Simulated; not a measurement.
# RhPt3, BLYP: a self-consistent calculation at fixed positions

Program: an electronic-structure code (development build), plane waves with its own PAW datasets. The cell is a known structure type with other elements put in, at an estimated volume. It was generated, and needn't be a real material.

## Input

Lengths are in Å, energies in eV and positions fractional. Keys for the starting density, mixing and convergence are left out.

```yaml
crystal:
  lattice:
    - [3.783545, 0.0, 0.0]
    - [0.0, 3.783545, 0.0]
    - [0.0, 0.0, 3.627523]
  atoms:
    - { symbol: Rh, position: [0.0, 0.0, 0.0] }
    - { symbol: Pt, position: [0.5, 0.5, 0.0] }
    - { symbol: Pt, position: [0.0, 0.5, 0.5] }
    - { symbol: Pt, position: [0.5, 0.0, 0.5] }
kpoints:
  mp_grid: { grid: [5, 5, 5], shift: [0.0, 0.0, 0.5] }
magnetization:
  spin_polarized: false
scf:
  occupations: { method: fermi_dirac, width: 0.0138 }
  lower_state_search: "off"
hamiltonian:
  pseudopotentials: { kind: paw }
  xc: blyp
basis:
  ecutwfc: 420
```

## Result

- Free energy: -44061.7344 eV per cell, -11015.4336 eV per atom (its zero depends on the PAW datasets)
- Energy extrapolated to zero smearing: -44061.7321 eV per cell
- Valence electrons: 71
- k-points at the start of the run: 18
- Spin: not polarised

Electrons near each atom are the smooth valence density's integral over a sphere (radii in Å: Rh 1.40, Pt 1.40). The spheres may overlap, only waves up to 11 Å⁻¹ are summed, and the values aren't ionic charges.

| Atom | Electrons |
|---|---|
| Rh 1 | 16.80 |
| Pt 2 | 17.56 |
| Pt 3 | 17.55 |
| Pt 4 | 17.55 |

Long-wave Fourier components of the smooth valence density, as its integral over the cell times exp(-iG·r), in electrons:

| h k l | d, Å | Re | Im |
|---|---|---|---|
| 0 1 0 | 3.784 | -0.37 | 0.00 |
| 1 0 0 | 3.784 | -0.37 | 0.00 |
| 0 0 1 | 3.627 | -0.33 | 0.00 |
| 1 1 1 | 2.153 | 29.1 | 0.00 |
| 1 1 -1 | 2.153 | 29.1 | 0.00 |
| 1 -1 1 | 2.153 | 29.1 | 0.00 |
| 1 -1 -1 | 2.153 | 29.1 | 0.00 |
| 0 2 0 | 1.892 | 23.4 | 0.00 |
| 2 0 0 | 1.892 | 23.4 | 0.00 |
| 0 0 2 | 1.814 | 21.6 | 0.00 |
| 1 2 0 | 1.692 | 0.42 | 0.00 |
| 1 -2 0 | 1.692 | 0.42 | 0.00 |
| 2 1 0 | 1.692 | 0.42 | 0.00 |
| 2 -1 0 | 1.692 | 0.42 | 0.00 |

This state isn't known to be the ground state.
